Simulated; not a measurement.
# Ni2La2O4, PBE +U: a self-consistent calculation at fixed positions

Program: an electronic-structure code (development build), plane waves with its own PAW datasets. The cell is a known structure type with other elements put in, then strained and with its atoms displaced. It was generated, and needn't be a real material.

## Input

Lengths are in Å, energies in eV and positions fractional. Keys for the starting density, mixing and convergence are left out.

```yaml
crystal:
  lattice:
    - [1.793443, 2.984753, 0.004552]
    - [-1.7651, 2.968388, -0.0239]
    - [0.098362, -0.038618, 12.1365]
  atoms:
    - { symbol: Ni, position: [0.338583, 0.326443, 0.250458], spin: -2.0 }
    - { symbol: Ni, position: [0.651559, 0.678092, 0.749406], spin: 2.0 }
    - { symbol: La, position: [0.991852, 0.011048, 0.999215], spin: 0.0 }
    - { symbol: La, position: [0.99202, 0.011378, 0.495351], spin: 0.0 }
    - { symbol: O, position: [0.344249, 0.336635, 0.083288], spin: 0.0 }
    - { symbol: O, position: [0.667194, 0.663564, 0.579736], spin: 0.0 }
    - { symbol: O, position: [0.320405, 0.335096, 0.417829], spin: 0.0 }
    - { symbol: O, position: [0.67898, 0.665486, 0.91847], spin: 0.0 }
kpoints:
  mp_grid: { grid: [6, 6, 2], shift: [0.5, 0.5, 0.0] }
magnetization:
  spin_polarized: true
scf:
  occupations: { method: fermi_dirac }
hamiltonian:
  pseudopotentials: { kind: paw }
  xc: pbe
  hubbard:
    projectors: atomic
    sites: [{ species: Ni, l: d, u_eff: 5.32 }]
    double_counting: amf
basis:
  ecutwfc: 420
```

## Result

- Free energy: -26455.9765 eV per cell, -3306.9971 eV per atom (its zero depends on the PAW datasets)
- Energy extrapolated to zero smearing: -26455.9765 eV per cell
- Valence electrons: 82
- k-points at the start of the run: 36
- Spin: collinear
- Total spin moment of the cell: about 0.0 μB

Electrons near each atom are the smooth valence density's integral over a sphere (radii in Å: Ni 1.38, La 1.40, O 0.95). The spheres may overlap, only waves up to 11 Å⁻¹ are summed, and the values aren't ionic charges. The spin moments are the program's own, from other spheres that don't overlap.

| Atom | Electrons | Spin moment, μB |
|---|---|---|
| Ni 1 | 17.16 | -0.85 |
| Ni 2 | 17.10 | 0.85 |
| La 3 | 8.73 | 0.00 |
| La 4 | 8.74 | 0.00 |
| O 5 | 5.76 | 0.00 |
| O 6 | 5.76 | 0.00 |
| O 7 | 5.79 | 0.00 |
| O 8 | 5.78 | 0.00 |

Long-wave Fourier components of the smooth valence density, as its integral over the cell times exp(-iG·r), in electrons:

| h k l | d, Å | Re | Im |
|---|---|---|---|
| 0 0 1 | 12.135 | -0.17 | -0.38 |
| 0 0 2 | 6.068 | -4.67 | 0.55 |
| 0 0 3 | 4.045 | 0.03 | -0.46 |
| 1 0 0 | 3.067 | -15.3 | 0.13 |
| 0 1 0 | 3.042 | -13.2 | -0.48 |
| 0 0 4 | 3.034 | 27.3 | 0.60 |
| 1 0 1 | 2.981 | -30.3 | -0.18 |
| 1 1 0 | 2.976 | -14.3 | -0.32 |
| 1 0 -1 | 2.966 | 29.8 | 1.03 |
| 0 1 -1 | 2.962 | 31.7 | -0.30 |
| 0 1 1 | 2.938 | -31.4 | 0.38 |
| 1 1 -1 | 2.895 | -30.3 | 0.35 |
| 1 1 1 | 2.886 | 30.8 | 0.64 |
| 1 0 2 | 2.749 | 17.3 | 2.07 |

This state isn't known to be the ground state.
